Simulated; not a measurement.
# LaIn3Zr, BLYP: a self-consistent calculation at fixed positions

Program: an electronic-structure code (development build), plane waves with its own PAW datasets. The cell is a known structure type with other elements put in, at an estimated volume, with no exact symmetry. It was generated, and needn't be a real material.

## Input

Lengths are in Å, energies in eV and positions fractional. Keys for the starting density, mixing and convergence are left out.

```yaml
crystal:
  lattice:
    - [-0.10837093, 4.67964883, 0.05228425]
    - [4.70610273, -0.10837093, 0.04555417]
    - [2.23752597, 2.21523683, -6.40254375]
  atoms:
    - { symbol: La, position: [0.961111, 0.014196, 0.027231] }
    - { symbol: In, position: [0.6385, 0.606654, 0.778277] }
    - { symbol: In, position: [0.416823, 0.407616, 0.190493] }
    - { symbol: In, position: [0.750013, 0.250443, 0.514442] }
    - { symbol: Zr, position: [0.216007, 0.781212, 0.491818] }
kpoints:
  mp_grid: { grid: [4, 4, 3], shift: [0.0, 0.5, 0.5] }
magnetization:
  spin_polarized: false
scf:
  occupations: { method: fermi_dirac }
  lower_state_search: "off"
hamiltonian:
  pseudopotentials: { kind: paw }
  xc: blyp
basis:
  ecutwfc: 420
```

## Result

- Free energy: -27307.7046 eV per cell, -5461.5409 eV per atom (its zero depends on the PAW datasets)
- Energy extrapolated to zero smearing: -27307.6396 eV per cell
- Valence electrons: 62
- k-points at the start of the run: 24
- Spin: not polarised

Electrons near each atom are the smooth valence density's integral over a sphere (radii in Å: La 1.40, In 1.40, Zr 1.40). The spheres may overlap, only waves up to 11 Å⁻¹ are summed, and the values aren't ionic charges.

| Atom | Electrons |
|---|---|
| La 1 | 8.15 |
| In 2 | 11.71 |
| In 3 | 11.67 |
| In 4 | 11.53 |
| Zr 5 | 9.93 |

Long-wave Fourier components of the smooth valence density, as its integral over the cell times exp(-iG·r), in electrons:

| h k l | d, Å | Re | Im |
|---|---|---|---|
| 0 0 1 | 6.449 | -6.81 | -0.36 |
| 0 1 0 | 4.446 | -7.93 | -1.50 |
| 1 0 0 | 4.428 | -6.85 | 5.87 |
| 0 1 1 | 4.389 | -9.49 | -0.99 |
| 1 0 1 | 4.364 | -12.9 | -0.01 |
| 1 -1 0 | 3.395 | 6.58 | -3.31 |
| 1 1 1 | 3.241 | 6.07 | -1.73 |
| 0 0 2 | 3.225 | 4.82 | -5.02 |
| 0 1 -1 | 3.205 | 7.59 | 1.60 |
| 1 0 -1 | 3.201 | 10.0 | -1.89 |
| 0 1 2 | 3.142 | 9.00 | -2.63 |
| 1 0 2 | 3.129 | 12.6 | 1.73 |
| 1 -1 -1 | 3.007 | 19.6 | 4.02 |
| 1 -1 1 | 3.002 | 21.9 | 2.47 |

This state isn't known to be the ground state.
